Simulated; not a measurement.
# Ba2Ni2F8, a composed functional: a self-consistent calculation at fixed positions

Program: an electronic-structure code (development build), plane waves with its own PAW datasets. The cell is a crystal's, with a point defect. It was generated, and needn't be a real material.

## Input

Lengths are in Å, energies in eV and positions fractional. Keys for the starting density, mixing and convergence are left out.

```yaml
crystal:
  lattice:
    - [4.104027, 0.007238, -0.004159]
    - [2.039404, -7.185436, -0.010704]
    - [0.005808, -0.006913, -5.742944]
  atoms:
    - { symbol: Ba, position: [0.157683, 0.708788, 0.257292] }
    - { symbol: Ba, position: [0.846363, 0.284513, 0.754931] }
    - { symbol: Ni, position: [0.399685, 0.175148, 0.258793] }
    - { symbol: F, position: [0.575914, 0.816422, 0.779183] }
    - { symbol: F, position: [0.303399, 0.416335, 0.482011] }
    - { symbol: F, position: [0.682966, 0.6126, 0.968692] }
    - { symbol: F, position: [0.338893, 0.313531, 0.9809] }
    - { symbol: F, position: [0.680104, 0.65418, 0.502988] }
    - { symbol: F, position: [0.508365, 0.973711, 0.081917] }
    - { symbol: F, position: [0.477179, 0.044047, 0.613187] }
    - { symbol: F, position: [0.916252, 0.158155, 0.30618] }
    - { symbol: Ni, position: [0.110598, 0.816627, 0.774691] }
kpoints:
  mp_grid: { grid: [5, 3, 3], shift: [0.5, 0.0, 0.5] }
magnetization:
  spin_polarized: false
scf:
  occupations: { method: fermi_dirac }
  lower_state_search: "off"
hamiltonian:
  pseudopotentials: { kind: paw }
  xc: { exchange: { slater: 0.26, rpbe: 0.74 }, correlation: pbe }
basis:
  ecutwfc: 420
```

## Result

- Free energy: -29858.3397 eV per cell, -2488.1950 eV per atom (its zero depends on the PAW datasets)
- Energy extrapolated to zero smearing: -29858.1608 eV per cell
- Valence electrons: 112
- k-points at the start of the run: 23
- Spin: not polarised

Electrons near each atom are the smooth valence density's integral over a sphere (radii in Å: Ba 1.40, Ni 1.38, F 0.96). The spheres may overlap, only waves up to 11 Å⁻¹ are summed, and the values aren't ionic charges.

| Atom | Electrons |
|---|---|
| Ba 1 | 7.40 |
| Ba 2 | 7.43 |
| Ni 3 | 17.97 |
| F 4 | 6.64 |
| F 5 | 6.69 |
| F 6 | 6.68 |
| F 7 | 6.76 |
| F 8 | 6.70 |
| F 9 | 6.71 |
| F 10 | 6.63 |
| F 11 | 6.67 |
| Ni 12 | 17.20 |

Long-wave Fourier components of the smooth valence density, as its integral over the cell times exp(-iG·r), in electrons:

| h k l | d, Å | Re | Im |
|---|---|---|---|
| 0 1 0 | 7.189 | 12.8 | 0.46 |
| 0 0 1 | 5.743 | 0.95 | 2.64 |
| 0 1 1 | 4.492 | -23.2 | 2.75 |
| 0 1 -1 | 4.482 | 28.4 | 4.83 |
| 1 0 0 | 3.950 | -17.4 | -13.0 |
| 1 1 0 | 3.943 | -13.8 | 6.77 |
| 0 2 0 | 3.595 | -24.5 | -5.60 |
| 1 0 1 | 3.256 | -8.11 | 11.0 |
| 1 1 1 | 3.254 | 6.04 | 12.5 |
| 1 0 -1 | 3.253 | 4.12 | -10.8 |
| 1 1 -1 | 3.247 | -8.88 | -16.1 |
| 1 -1 0 | 3.123 | 1.89 | -17.2 |
| 1 2 0 | 3.112 | 4.01 | 17.6 |
| 0 2 1 | 3.050 | -32.5 | 4.72 |

This state isn't known to be the ground state.
